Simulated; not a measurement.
# Sb4Al2Hg, a composed functional: a self-consistent calculation at fixed positions

Program: an electronic-structure code (development build), plane waves with its own PAW datasets. The cell is a known structure type with other elements put in, at an estimated volume, with no exact symmetry. It was generated, and needn't be a real material.

## Input

Lengths are in Å, energies in eV and positions fractional. Keys for the starting density, mixing and convergence are left out.

```yaml
crystal:
  lattice:
    - [0.04450176, 5.97050806, 0.01414359]
    - [5.93431553, 0.04450176, 0.04762442]
    - [2.9451569, 2.9943634, -5.56307381]
  atoms:
    - { symbol: Sb, position: [0.3995, 0.385706, 0.738249] }
    - { symbol: Sb, position: [0.564154, 0.136307, 0.263257] }
    - { symbol: Sb, position: [0.870755, 0.866389, 0.734431] }
    - { symbol: Sb, position: [0.151295, 0.621208, 0.257345] }
    - { symbol: Al, position: [0.72693, 0.228512, 0.512987] }
    - { symbol: Al, position: [0.531637, 0.48569, 0.991006] }
    - { symbol: Hg, position: [0.958578, 0.974362, 0.024823] }
kpoints:
  mp_grid: { grid: [4, 4, 3], shift: [0.0, 0.0, 0.5] }
magnetization:
  spin_polarized: false
scf:
  occupations: { method: fermi_dirac }
  lower_state_search: "off"
hamiltonian:
  pseudopotentials: { kind: paw }
  xc: { exchange: { rpw86: 0.2, b88: 0.8 }, correlation: pbe }
basis:
  ecutwfc: 420
```

## Result

- Free energy: -40987.0724 eV per cell, -5855.2961 eV per atom (its zero depends on the PAW datasets)
- Energy extrapolated to zero smearing: -40987.0001 eV per cell
- Valence electrons: 86
- k-points at the start of the run: 26
- Spin: not polarised

Electrons near each atom are the smooth valence density's integral over a sphere (radii in Å: Sb 1.40, Al 1.40, Hg 1.40). The spheres may overlap, only waves up to 11 Å⁻¹ are summed, and the values aren't ionic charges.

| Atom | Electrons |
|---|---|
| Sb 1 | 13.25 |
| Sb 2 | 13.38 |
| Sb 3 | 13.30 |
| Sb 4 | 13.11 |
| Al 5 | 2.40 |
| Al 6 | 2.70 |
| Hg 7 | 18.78 |

Long-wave Fourier components of the smooth valence density, as its integral over the cell times exp(-iG·r), in electrons:

| h k l | d, Å | Re | Im |
|---|---|---|---|
| 0 0 1 | 5.593 | 13.2 | -2.44 |
| 1 0 0 | 5.277 | 8.69 | 2.91 |
| 0 1 0 | 5.276 | 13.3 | 1.05 |
| 1 0 1 | 5.257 | 8.89 | 2.68 |
| 0 1 1 | 5.207 | 12.8 | 1.40 |
| 1 1 1 | 4.240 | 14.8 | 3.85 |
| 1 -1 0 | 4.177 | 16.5 | -2.91 |
| 1 1 0 | 3.403 | 13.8 | 44.0 |
| 1 -1 1 | 3.360 | 13.3 | 36.8 |
| 1 1 2 | 3.356 | 16.1 | -36.4 |
| 1 -1 -1 | 3.334 | 15.4 | -33.6 |
| 0 1 -1 | 3.180 | 12.7 | 4.91 |
| 1 0 -1 | 3.169 | 17.0 | 2.59 |
| 1 0 2 | 3.156 | 17.2 | 1.67 |

This state isn't known to be the ground state.
